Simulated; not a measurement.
# F6CsCl, PBE with spin-orbit coupling: a self-consistent calculation at fixed positions

Program: an electronic-structure code (development build), plane waves with its own PAW datasets. The cell is a known structure type with other elements put in, then strained and with its atoms displaced. It was generated, and needn't be a real material.

## Input

Lengths are in Å, energies in eV and positions fractional. Keys for the starting density, mixing and convergence are left out.

```yaml
crystal:
  lattice:
    - [5.299962, 0.019639, -0.030409]
    - [-0.580548, 5.06684, 0.16237]
    - [-0.632518, -0.491794, 5.027494]
  atoms:
    - { symbol: F, position: [0.079768, 0.793982, 0.679151] }
    - { symbol: F, position: [0.68899, 0.082118, 0.794267] }
    - { symbol: F, position: [0.823767, 0.715974, 0.094647] }
    - { symbol: F, position: [0.897664, 0.170851, 0.322672] }
    - { symbol: F, position: [0.295073, 0.932809, 0.194262] }
    - { symbol: F, position: [0.19282, 0.287894, 0.940716] }
    - { symbol: Cs, position: [0.479305, 0.49225, 0.492004] }
    - { symbol: Cl, position: [0.009896, 0.990222, 0.020589] }
kpoints:
  mp_grid: { grid: [4, 4, 4], shift: [0.0, 0.0, 0.5] }
magnetization:
  noncollinear: true
  spin_orbit: true
scf:
  occupations: { method: fermi_dirac }
hamiltonian:
  pseudopotentials: { kind: paw_fr }
  xc: pbe
basis:
  ecutwfc: 420
```

## Result

- Free energy: -11597.0660 eV per cell, -1449.6333 eV per atom (its zero depends on the PAW datasets)
- Energy extrapolated to zero smearing: -11597.0660 eV per cell
- Valence electrons: 58
- k-points at the start of the run: 32
- Spin: spinor wavefunctions, with every site's spin moment under 0.01 μB

Electrons near each atom are the smooth valence density's integral over a sphere (radii in Å: F 0.96, Cs 1.40, Cl 1.28). The spheres may overlap, only waves up to 11 Å⁻¹ are summed, and the values aren't ionic charges.

| Atom | Electrons |
|---|---|
| F 1 | 6.55 |
| F 2 | 6.57 |
| F 3 | 6.67 |
| F 4 | 6.55 |
| F 5 | 6.66 |
| F 6 | 6.64 |
| Cs 7 | 6.70 |
| Cl 8 | 6.74 |

Long-wave Fourier components of the smooth valence density, as its integral over the cell times exp(-iG·r), in electrons:

| h k l | d, Å | Re | Im |
|---|---|---|---|
| 1 0 0 | 5.218 | 10.9 | -0.72 |
| 0 1 0 | 5.061 | 12.5 | -0.03 |
| 0 0 1 | 5.037 | 8.66 | -1.80 |
| 1 0 -1 | 3.900 | 7.00 | -0.07 |
| 1 -1 0 | 3.868 | 7.23 | -1.17 |
| 0 1 -1 | 3.693 | 6.46 | 0.81 |
| 0 1 1 | 3.458 | 6.93 | -1.49 |
| 1 1 0 | 3.436 | 6.87 | 3.23 |
| 1 0 1 | 3.399 | 5.88 | -2.30 |
| 1 -1 -1 | 3.147 | 6.58 | 1.40 |
| 1 1 -1 | 3.035 | 1.95 | -0.51 |
| 1 -1 1 | 2.995 | 5.45 | -3.61 |
| 1 1 1 | 2.675 | -25.3 | -1.33 |
| 2 0 0 | 2.609 | -5.98 | 0.72 |

This state isn't known to be the ground state.
